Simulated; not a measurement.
# In2F6, a composed functional: a self-consistent calculation at fixed positions

Program: an electronic-structure code (development build), plane waves with its own PAW datasets. The cell is strained, with displaced atoms. It was generated, and needn't be a real material.

## Input

Lengths are in Å, energies in eV and positions fractional. Keys for the starting density, mixing and convergence are left out.

```yaml
crystal:
  lattice:
    - [5.234735, -0.023806, 0.072524]
    - [-2.637984, 4.541476, -0.011594]
    - [-2.559997, 1.546993, 4.568059]
  atoms:
    - { symbol: In, position: [0.015967, 0.004579, 0.002975] }
    - { symbol: In, position: [0.495217, 0.491933, 0.495437] }
    - { symbol: F, position: [0.844641, 0.731198, 0.741236] }
    - { symbol: F, position: [0.250097, 0.369582, 0.740818] }
    - { symbol: F, position: [0.645565, 0.144862, 0.75207] }
    - { symbol: F, position: [0.145092, 0.254274, 0.24779] }
    - { symbol: F, position: [0.755143, 0.650295, 0.252977] }
    - { symbol: F, position: [0.360053, 0.862644, 0.261544] }
kpoints:
  mp_grid: { grid: [4, 4, 4], shift: [0.5, 0.0, 0.0] }
magnetization:
  spin_polarized: false
scf:
  occupations: { method: fermi_dirac, width: 0.0134 }
  lower_state_search: "off"
hamiltonian:
  pseudopotentials: { kind: paw }
  xc: { exchange: r2scan, correlation: pbesol }
basis:
  ecutwfc: 500
```

## Result

- Free energy: -16113.7555 eV per cell, -2014.2194 eV per atom (its zero depends on the PAW datasets)
- Energy extrapolated to zero smearing: -16113.7555 eV per cell
- Valence electrons: 68
- k-points at the start of the run: 32
- Spin: not polarised

Electrons near each atom are the smooth valence density's integral over a sphere (radii in Å: In 1.40, F 0.96). The spheres may overlap, only waves up to 11 Å⁻¹ are summed, and the values aren't ionic charges.

| Atom | Electrons |
|---|---|
| In 1 | 12.04 |
| In 2 | 12.33 |
| F 3 | 6.83 |
| F 4 | 6.87 |
| F 5 | 6.83 |
| F 6 | 6.86 |
| F 7 | 6.87 |
| F 8 | 6.84 |

Long-wave Fourier components of the smooth valence density, as its integral over the cell times exp(-iG·r), in electrons:

| h k l | d, Å | Re | Im |
|---|---|---|---|
| 0 0 1 | 4.595 | -1.15 | -0.44 |
| 1 0 0 | 4.327 | -0.33 | -0.81 |
| 1 -1 -1 | 4.297 | -0.03 | 0.60 |
| 0 1 0 | 4.289 | -0.94 | -0.46 |
| 1 -1 0 | 3.830 | 24.0 | -0.59 |
| 0 1 1 | 3.804 | 24.3 | -1.73 |
| 1 0 -1 | 3.725 | 24.6 | -0.03 |
| 1 0 1 | 2.779 | 7.82 | -0.48 |
| 0 1 -1 | 2.728 | 8.20 | 0.68 |
| 1 -1 -2 | 2.723 | 8.04 | 0.74 |
| 1 -2 -1 | 2.626 | 0.81 | -0.53 |
| 2 -1 -1 | 2.616 | -0.55 | -1.53 |
| 1 1 0 | 2.605 | -1.15 | -0.46 |
| 1 -1 1 | 2.377 | -0.30 | -0.91 |

This state isn't known to be the ground state.
